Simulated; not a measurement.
# Sn2ZnNa6, a composed functional: a self-consistent calculation at fixed positions

Program: an electronic-structure code (development build), plane waves with its own PAW datasets. The cell is strained, with displaced atoms. It was generated, and needn't be a real material.

## Input

Lengths are in Å, energies in eV and positions fractional. Keys for the starting density, mixing and convergence are left out.

```yaml
crystal:
  lattice:
    - [-0.046333, 5.469405, -0.070341]
    - [4.990176, -2.777355, 0.01626]
    - [1.323873, 0.10747, -9.464137]
  atoms:
    - { symbol: Sn, position: [0.126054, 0.297265, 0.768116] }
    - { symbol: Sn, position: [0.887026, 0.730404, 0.267924] }
    - { symbol: Zn, position: [0.919597, 0.968701, 0.994557] }
    - { symbol: Na, position: [0.458694, 0.904361, 0.720327] }
    - { symbol: Na, position: [0.525552, 0.109827, 0.290757] }
    - { symbol: Na, position: [0.370638, 0.613982, 0.06938] }
    - { symbol: Na, position: [0.717114, 0.456934, 0.919384] }
    - { symbol: Na, position: [0.16537, 0.3126, 0.428948] }
    - { symbol: Na, position: [0.890585, 0.66626, 0.603446] }
kpoints:
  mp_grid: { grid: [3, 3, 1], shift: [0, 0, 0] }
magnetization:
  spin_polarized: false
scf:
  occupations: { method: fermi_dirac, width: 0.0124 }
hamiltonian:
  pseudopotentials: { kind: paw }
  xc:
    exchange: pbe
    correlation: pbe
    exx: { coeff: 0.409, omega: 0.284 }
basis:
  ecutwfc: 420
```

## Result

The hybrid ran on the mesh above. Its free energy and density were then corrected to a 4×4×2 mesh, by adding the change that a PBE run showed between the two meshes.

- Free energy: -24301.6798 eV per cell, -2700.1866 eV per atom (its zero depends on the PAW datasets)
- Valence electrons: 94
- k-points at the start of the run: 5
- Spin: not polarised

Electrons near each atom are the smooth valence density's integral over a sphere (radii in Å: Sn 1.40, Zn 1.40, Na 1.40). The spheres may overlap, only waves up to 11 Å⁻¹ are summed, and the values aren't ionic charges.

| Atom | Electrons |
|---|---|
| Sn 1 | 12.29 |
| Sn 2 | 12.20 |
| Zn 3 | 11.15 |
| Na 4 | 8.26 |
| Na 5 | 8.28 |
| Na 6 | 8.28 |
| Na 7 | 8.29 |
| Na 8 | 8.22 |
| Na 9 | 8.23 |

Long-wave Fourier components of the smooth valence density, as its integral over the cell times exp(-iG·r), in electrons:

| h k l | d, Å | Re | Im |
|---|---|---|---|
| 0 0 1 | 9.457 | 8.47 | 2.47 |
| 0 1 0 | 4.916 | -2.49 | 4.41 |
| 1 -1 0 | 4.820 | 13.1 | 0.92 |
| 1 0 0 | 4.737 | 13.2 | 3.73 |
| 0 0 2 | 4.728 | -9.70 | 5.92 |
| 0 1 1 | 4.641 | 9.53 | 0.67 |
| 1 0 1 | 4.399 | 3.55 | 9.84 |
| 1 -1 -1 | 4.380 | 17.6 | 9.08 |
| 1 -1 1 | 4.215 | -3.22 | 3.45 |
| 0 1 -1 | 4.127 | -6.52 | 6.94 |
| 1 0 -1 | 4.090 | -7.62 | 3.58 |
| 0 1 2 | 3.680 | 12.7 | 1.14 |
| 1 0 2 | 3.510 | 4.96 | 6.05 |
| 1 -1 -2 | 3.459 | 11.4 | 1.95 |

This state isn't known to be the ground state.
